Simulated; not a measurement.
# CrCsRe4Bi2, PBE: a self-consistent calculation at fixed positions

Program: an electronic-structure code (development build), plane waves with its own PAW datasets. The cell is a crystal's, with a point defect. It was generated, and needn't be a real material.

## Input

Lengths are in Å, energies in eV and positions fractional. Keys for the starting density, mixing and convergence are left out.

```yaml
crystal:
  lattice:
    - [4.01292, 0.02828, 0.053536]
    - [1.94439, -8.858895, 0.11853]
    - [-0.069589, 0.054343, -5.105436]
  atoms:
    - { symbol: Cr, position: [0.577854, 0.833991, 0.747723] }
    - { symbol: Cs, position: [0.401026, 0.161485, 0.23174] }
    - { symbol: Re, position: [0.241443, 0.554687, 0.717755] }
    - { symbol: Re, position: [0.797994, 0.434444, 0.242174] }
    - { symbol: Bi, position: [0.772864, 0.394697, 0.755024] }
    - { symbol: Bi, position: [0.187563, 0.585122, 0.232292] }
    - { symbol: Re, position: [0.931466, 0.140948, 0.753742] }
    - { symbol: Re, position: [0.051491, 0.862036, 0.228647] }
kpoints:
  mp_grid: { grid: [5, 2, 4], shift: [0.0, 0.0, 0.5] }
magnetization:
  spin_polarized: false
scf:
  occupations: { method: fermi_dirac }
  lower_state_search: "off"
hamiltonian:
  pseudopotentials: { kind: paw }
  xc: pbe
basis:
  ecutwfc: 420
```

## Result

- Free energy: -77287.2555 eV per cell, -9660.9069 eV per atom (its zero depends on the PAW datasets)
- Energy extrapolated to zero smearing: -77286.9717 eV per cell
- Valence electrons: 113
- k-points at the start of the run: 20
- Spin: not polarised

Electrons near each atom are the smooth valence density's integral over a sphere (radii in Å: Cr 1.40, Cs 1.40, Re 1.40, Bi 1.40). The spheres may overlap, only waves up to 11 Å⁻¹ are summed, and the values aren't ionic charges.

| Atom | Electrons |
|---|---|
| Cr 1 | 12.62 |
| Cs 2 | 6.78 |
| Re 3 | 14.03 |
| Re 4 | 14.20 |
| Bi 5 | 13.90 |
| Bi 6 | 13.77 |
| Re 7 | 13.61 |
| Re 8 | 13.27 |

Long-wave Fourier components of the smooth valence density, as its integral over the cell times exp(-iG·r), in electrons:

| h k l | d, Å | Re | Im |
|---|---|---|---|
| 0 1 0 | 8.871 | -19.9 | 2.33 |
| 0 0 1 | 5.103 | 2.23 | 5.96 |
| 0 1 -1 | 4.465 | -5.21 | -3.85 |
| 0 2 0 | 4.435 | 12.2 | 7.32 |
| 0 1 1 | 4.383 | 8.55 | 3.33 |
| 1 0 0 | 3.925 | 14.9 | 3.71 |
| 1 1 0 | 3.901 | 15.2 | -2.35 |
| 0 2 -1 | 3.384 | -3.25 | 6.47 |
| 1 -1 0 | 3.342 | -17.4 | 7.45 |
| 0 2 1 | 3.313 | 1.27 | -3.54 |
| 1 2 0 | 3.298 | -20.2 | -9.11 |
| 1 1 -1 | 3.147 | -12.2 | -0.54 |
| 1 0 -1 | 3.145 | 13.1 | 11.2 |
| 1 0 1 | 3.079 | -9.82 | -9.04 |

This state isn't known to be the ground state.
